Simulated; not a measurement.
# Sn2P2O6H2, revPBE: a self-consistent calculation at fixed positions

Program: an electronic-structure code (development build), plane waves with its own PAW datasets. The cell is strained, with displaced atoms. It was generated, and needn't be a real material.

## Input

Lengths are in Å, energies in eV and positions fractional. Keys for the starting density, mixing and convergence are left out.

```yaml
crystal:
  lattice:
    - [4.727505, -0.034797, 3.980606]
    - [3.673811, -6.409792, -0.053267]
    - [2.477654, -0.046846, -4.028484]
  atoms:
    - { symbol: Sn, position: [0.778449, 0.243902, 0.832901] }
    - { symbol: Sn, position: [0.026114, 0.723223, 0.621592] }
    - { symbol: P, position: [0.353558, 0.277122, 0.221231] }
    - { symbol: P, position: [0.631778, 0.755977, 0.016197] }
    - { symbol: O, position: [0.574863, 0.158454, 0.164162] }
    - { symbol: O, position: [0.758466, 0.835859, 0.834987] }
    - { symbol: O, position: [0.137228, 0.450407, 0.942534] }
    - { symbol: O, position: [0.575365, 0.575868, 0.905769] }
    - { symbol: O, position: [0.43677, 0.372605, 0.523568] }
    - { symbol: O, position: [0.80865, 0.609575, 0.37474] }
    - { symbol: H, position: [0.257676, 0.149635, 0.382659] }
    - { symbol: H, position: [0.41091, 0.860055, 0.048456] }
kpoints:
  mp_grid: { grid: [4, 3, 4], shift: [0.0, 0.0, 0.5] }
magnetization:
  spin_polarized: false
scf:
  occupations: { method: fermi_dirac }
  lower_state_search: "off"
hamiltonian:
  pseudopotentials: { kind: paw }
  xc: revpbe
basis:
  ecutwfc: 420
```

## Result

- Free energy: -17020.6730 eV per cell, -1418.3894 eV per atom (its zero depends on the PAW datasets)
- Energy extrapolated to zero smearing: -17020.6730 eV per cell
- Valence electrons: 76
- k-points at the start of the run: 24
- Spin: not polarised

Electrons near each atom are the smooth valence density's integral over a sphere (radii in Å: Sn 1.40, P 1.39, O 0.95, H 0.66). The spheres may overlap, only waves up to 11 Å⁻¹ are summed, and the values aren't ionic charges.

| Atom | Electrons |
|---|---|
| Sn 1 | 12.06 |
| Sn 2 | 12.38 |
| P 3 | 8.07 |
| P 4 | 8.27 |
| O 5 | 6.00 |
| O 6 | 6.08 |
| O 7 | 5.94 |
| O 8 | 5.70 |
| O 9 | 5.66 |
| O 10 | 5.75 |
| H 11 | 0.77 |
| H 12 | 0.81 |

Long-wave Fourier components of the smooth valence density, as its integral over the cell times exp(-iG·r), in electrons:

| h k l | d, Å | Re | Im |
|---|---|---|---|
| 0 1 0 | 6.368 | -13.9 | 0.46 |
| 1 1 0 | 5.541 | -3.94 | 18.1 |
| 1 0 0 | 5.480 | -1.07 | 17.2 |
| 0 1 1 | 4.421 | -3.95 | -10.3 |
| 0 0 1 | 4.360 | 6.74 | 14.1 |
| 1 0 -1 | 4.012 | 0.07 | -2.49 |
| 1 2 0 | 3.510 | 3.30 | -11.6 |
| 1 1 1 | 3.474 | -3.13 | 1.51 |
| 1 -1 0 | 3.463 | 0.68 | -8.41 |
| 1 -1 -1 | 3.408 | 0.81 | 20.9 |
| 1 1 -1 | 3.380 | 3.81 | -18.4 |
| 0 2 0 | 3.184 | -17.2 | -3.92 |
| 0 2 1 | 3.178 | -4.28 | -8.15 |
| 0 1 -1 | 3.110 | 6.94 | -3.64 |

This state isn't known to be the ground state.
